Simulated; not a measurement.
# Y2O2Ca2, ωPBEh: a self-consistent calculation at fixed positions

Program: an electronic-structure code (development build), plane waves with its own PAW datasets. The cell is a known structure type with other elements put in, at an estimated volume. It was generated, and needn't be a real material.

## Input

Lengths are in Å, energies in eV and positions fractional. Keys for the starting density, mixing and convergence are left out.

```yaml
crystal:
  lattice:
    - [3.895046, 0.0, 0.0]
    - [0.0, 3.895046, 0.0]
    - [0.0, 0.0, 6.583556]
  atoms:
    - { symbol: "Y", position: [0.0, 0.5, 0.18] }
    - { symbol: "Y", position: [0.5, 0.0, 0.82] }
    - { symbol: O, position: [0.0, 0.0, 0.0] }
    - { symbol: O, position: [0.5, 0.5, 0.0] }
    - { symbol: Ca, position: [0.0, 0.5, 0.64] }
    - { symbol: Ca, position: [0.5, 0.0, 0.36] }
kpoints:
  mp_grid: { grid: [3, 3, 2], shift: [0, 0, 0] }
magnetization:
  spin_polarized: false
scf:
  occupations: { method: fermi_dirac }
hamiltonian:
  pseudopotentials: { kind: paw }
  xc: wpbeh
basis:
  ecutwfc: 420
```

## Result

The hybrid ran on the mesh above. Its free energy and density were then corrected to a 5×5×3 mesh, by adding the change that a PBE run showed between the two meshes.

- Free energy: -12472.6554 eV per cell, -2078.7759 eV per atom (its zero depends on the PAW datasets)
- Valence electrons: 54
- k-points at the start of the run: 6
- Spin: not polarised

Electrons near each atom are the smooth valence density's integral over a sphere (radii in Å: Y 1.40, O 0.95, Ca 1.40). The spheres may overlap, only waves up to 11 Å⁻¹ are summed, and the values aren't ionic charges.

| Atom | Electrons |
|---|---|
| Y 1 | 9.16 |
| Y 2 | 9.16 |
| O 3 | 5.75 |
| O 4 | 5.75 |
| Ca 5 | 8.77 |
| Ca 6 | 8.77 |

Long-wave Fourier components of the smooth valence density, as its integral over the cell times exp(-iG·r), in electrons:

| h k l | d, Å | Re | Im |
|---|---|---|---|
| 0 0 1 | 6.584 | 7.92 | 0.00 |
| 0 1 1 | 3.352 | 0.00 | 1.35 |
| 0 1 -1 | 3.352 | 0.00 | -1.35 |
| 1 0 1 | 3.352 | 0.00 | -1.35 |
| 1 0 -1 | 3.352 | 0.00 | 1.35 |
| 0 0 2 | 3.292 | 0.36 | 0.00 |
| 1 1 0 | 2.754 | -11.1 | 0.00 |
| 1 -1 0 | 2.754 | -11.1 | 0.00 |
| 1 1 1 | 2.541 | 10.3 | 0.00 |
| 1 1 -1 | 2.541 | 10.3 | 0.00 |
| 1 -1 1 | 2.541 | 10.3 | 0.00 |
| 1 -1 -1 | 2.541 | 10.3 | 0.00 |
| 0 1 2 | 2.514 | 0.00 | 15.9 |
| 0 1 -2 | 2.514 | 0.00 | -15.9 |

This state isn't known to be the ground state.
